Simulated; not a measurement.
# Rb2B2H7, revPBE: a self-consistent calculation at fixed positions

Program: an electronic-structure code (development build), plane waves with its own PAW datasets. The cell is a crystal's, with a point defect. It was generated, and needn't be a real material.

## Input

Lengths are in Å, energies in eV and positions fractional. Keys for the starting density, mixing and convergence are left out.

```yaml
crystal:
  lattice:
    - [0.085094, 5.133659, -0.057547]
    - [4.916312, 0.085094, 0.05477]
    - [2.457943, 2.654304, -4.055842]
  atoms:
    - { symbol: Rb, position: [0.224635, 0.232863, 0.533863] }
    - { symbol: Rb, position: [0.766886, 0.768319, 0.472942] }
    - { symbol: B, position: [0.501562, 0.002811, 4.6e-05] }
    - { symbol: B, position: [0.99296, 0.509753, 0.002105] }
    - { symbol: H, position: [0.449995, 0.210769, 0.842156] }
    - { symbol: H, position: [0.793418, 0.29384, 0.166365] }
    - { symbol: H, position: [0.036776, 0.533587, 0.158373] }
    - { symbol: H, position: [0.550446, 0.037359, 0.163992] }
    - { symbol: H, position: [0.202441, 0.441093, 0.848826] }
    - { symbol: H, position: [0.288285, 0.799679, 0.171407] }
    - { symbol: H, position: [0.953825, 0.703437, 0.84518] }
kpoints:
  mp_grid: { grid: [4, 4, 5], shift: [0.5, 0.5, 0.0] }
magnetization:
  spin_polarized: false
scf:
  occupations: { method: fermi_dirac, width: 0.0262 }
  lower_state_search: "off"
hamiltonian:
  pseudopotentials: { kind: paw }
  xc: revpbe
total_charge: 1
basis:
  ecutwfc: 420
```

## Result

- Free energy: -6973.2350 eV per cell, -633.9305 eV per atom (its zero depends on the PAW datasets)
- Energy extrapolated to zero smearing: -6973.2350 eV per cell
- Valence electrons: 30
- k-points at the start of the run: 40
- Spin: not polarised

Electrons near each atom are the smooth valence density's integral over a sphere (radii in Å: Rb 1.40, B 1.15, H 0.66). The spheres may overlap, only waves up to 11 Å⁻¹ are summed, and the values aren't ionic charges.

| Atom | Electrons |
|---|---|
| Rb 1 | 7.51 |
| Rb 2 | 7.52 |
| B 3 | 3.40 |
| B 4 | 4.22 |
| H 5 | 0.85 |
| H 6 | 0.87 |
| H 7 | 0.95 |
| H 8 | 0.87 |
| H 9 | 0.85 |
| H 10 | 0.87 |
| H 11 | 0.92 |

Long-wave Fourier components of the smooth valence density, as its integral over the cell times exp(-iG·r), in electrons:

| h k l | d, Å | Re | Im |
|---|---|---|---|
| 1 0 1 | 4.380 | 1.99 | -0.18 |
| 1 0 0 | 4.291 | 2.12 | -0.68 |
| 0 1 0 | 4.244 | 0.16 | -0.28 |
| 0 1 1 | 4.161 | 0.45 | -0.90 |
| 0 0 1 | 4.053 | -3.94 | -0.70 |
| 1 1 1 | 3.611 | 4.17 | 0.12 |
| 1 -1 0 | 3.489 | 3.27 | -0.81 |
| 1 1 0 | 2.696 | -10.4 | 1.39 |
| 1 1 2 | 2.696 | -10.7 | -1.13 |
| 1 -1 1 | 2.686 | -10.1 | 1.80 |
| 1 -1 -1 | 2.604 | -11.0 | -3.36 |
| 2 0 1 | 2.565 | 8.86 | 1.05 |
| 0 2 1 | 2.457 | 8.33 | -1.12 |
| 1 0 2 | 2.413 | -0.66 | 0.44 |

This state isn't known to be the ground state.
